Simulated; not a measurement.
# ITeBi, a composed functional: a self-consistent calculation at fixed positions

Program: an electronic-structure code (development build), plane waves with its own PAW datasets. The cell is a crystal's, with a point defect. It was generated, and needn't be a real material.

## Input

Lengths are in Å, energies in eV and positions fractional. Keys for the starting density, mixing and convergence are left out.

```yaml
crystal:
  lattice:
    - [4.294561, -0.005359, 0.010145]
    - [-2.151921, 3.802469, -0.022794]
    - [0.015956, -0.032182, 6.765537]
  atoms:
    - { symbol: I, position: [0.610797, 0.311062, 0.421969] }
    - { symbol: Te, position: [0.287988, 0.610005, 0.694191] }
    - { symbol: Bi, position: [0.992537, 0.976202, 0.955685] }
kpoints:
  mp_grid: { grid: [5, 5, 3], shift: [0.5, 0.5, 0.0] }
magnetization:
  spin_polarized: false
scf:
  occupations: { method: fermi_dirac, width: 0.0481 }
  lower_state_search: "off"
hamiltonian:
  pseudopotentials: { kind: paw }
  xc: { exchange: r2scan, correlation: pbesol }
basis:
  ecutwfc: 500
```

## Result

- Free energy: -26967.8706 eV per cell, -8989.2902 eV per atom (its zero depends on the PAW datasets)
- Energy extrapolated to zero smearing: -26967.8706 eV per cell
- Valence electrons: 48
- k-points at the start of the run: 38
- Spin: not polarised

Electrons near each atom are the smooth valence density's integral over a sphere (radii in Å: I 1.40, Te 1.40, Bi 1.40). The spheres may overlap, only waves up to 11 Å⁻¹ are summed, and the values aren't ionic charges.

| Atom | Electrons |
|---|---|
| I 1 | 15.12 |
| Te 2 | 14.00 |
| Bi 3 | 12.70 |

Long-wave Fourier components of the smooth valence density, as its integral over the cell times exp(-iG·r), in electrons:

| h k l | d, Å | Re | Im |
|---|---|---|---|
| 0 0 1 | 6.765 | -5.84 | 9.61 |
| 0 1 0 | 3.800 | -3.42 | -2.58 |
| 1 -1 0 | 3.743 | 1.07 | -2.40 |
| 1 0 0 | 3.735 | -2.15 | -2.59 |
| 0 0 2 | 3.383 | 5.77 | 7.42 |
| 0 1 -1 | 3.326 | 25.8 | 11.1 |
| 0 1 1 | 3.300 | 3.28 | 4.96 |
| 1 -1 1 | 3.287 | -0.44 | 5.04 |
| 1 0 -1 | 3.271 | 4.06 | -6.48 |
| 1 0 1 | 3.269 | 28.7 | 1.61 |
| 1 -1 -1 | 3.263 | 25.7 | 5.45 |
| 0 1 -2 | 2.538 | -0.99 | -12.1 |
| 1 -1 2 | 2.521 | 18.2 | -7.10 |
| 0 1 2 | 2.515 | 17.5 | -2.89 |

This state isn't known to be the ground state.
